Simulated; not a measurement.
# ONH3, LDA: a self-consistent calculation at fixed positions

Program: an electronic-structure code (development build), plane waves with its own PAW datasets. The system is an isolated atom, molecule or cluster in a periodic box.

## Input

Lengths are in Å, energies in eV and positions fractional. Keys for the starting density, mixing and convergence are left out.

```yaml
crystal:
  lattice:
    - [10.381649, 0.0, 0.0]
    - [0.0, 12.321871, 0.0]
    - [0.0, 0.0, 11.305325]
  atoms:
    - { symbol: O, position: [0.503426228, 0.543098668, 0.572187026] }
    - { symbol: "N", position: [0.465876359, 0.47074836, 0.489747159] }
    - { symbol: H, position: [0.501385017, 0.60748131, 0.54566621] }
    - { symbol: H, position: [0.534123641, 0.47863407, 0.427812974] }
    - { symbol: H, position: [0.48896067, 0.39251869, 0.510920431] }
kpoints:
  mp_grid: { grid: [1, 1, 1], shift: [0.0, 0.0, 0.0] }
magnetization:
  spin_polarized: false
scf:
  occupations: { method: fermi_dirac }
  lower_state_search: "off"
hamiltonian:
  pseudopotentials: { kind: paw }
  xc: lda
basis:
  ecutwfc: 420
```

## Result

- Free energy: -973.0950 eV per cell, -194.6190 eV per atom (its zero depends on the PAW datasets)
- Energy extrapolated to zero smearing: -973.0950 eV per cell
- Valence electrons: 14
- k-points at the start of the run: 1
- Spin: not polarised

Electrons near each atom are the smooth valence density's integral over a sphere (radii in Å: O 0.95, N 1.02, H 0.66). The spheres may overlap, only waves up to 11 Å⁻¹ are summed, and the values aren't ionic charges.

| Atom | Electrons |
|---|---|
| O 1 | 6.15 |
| N 2 | 5.64 |
| H 3 | 1.42 |
| H 4 | 1.01 |
| H 5 | 0.95 |

Long-wave Fourier components of the smooth valence density, as its integral over the cell times exp(-iG·r), in electrons:

| h k l | d, Å | Re | Im |
|---|---|---|---|
| 0 1 0 | 12.322 | -13.0 | 0.55 |
| 0 0 1 | 11.305 | -12.8 | 2.27 |
| 1 0 0 | 10.382 | -13.3 | -0.89 |
| 0 1 1 | 8.330 | 11.0 | -2.45 |
| 0 1 -1 | 8.330 | 12.9 | 1.73 |
| 1 1 0 | 7.939 | 12.1 | 0.28 |
| 1 -1 0 | 7.939 | 12.7 | 1.41 |
| 1 0 1 | 7.647 | 12.1 | -1.34 |
| 1 0 -1 | 7.647 | 12.3 | 3.11 |
| 1 1 1 | 6.497 | -10.1 | 1.58 |
| 1 1 -1 | 6.497 | -12.1 | -2.48 |
| 1 -1 1 | 6.497 | -12.4 | 0.83 |
| 1 -1 -1 | 6.497 | -10.8 | -3.28 |
| 0 2 0 | 6.161 | 10.5 | -1.01 |

This state isn't known to be the ground state.
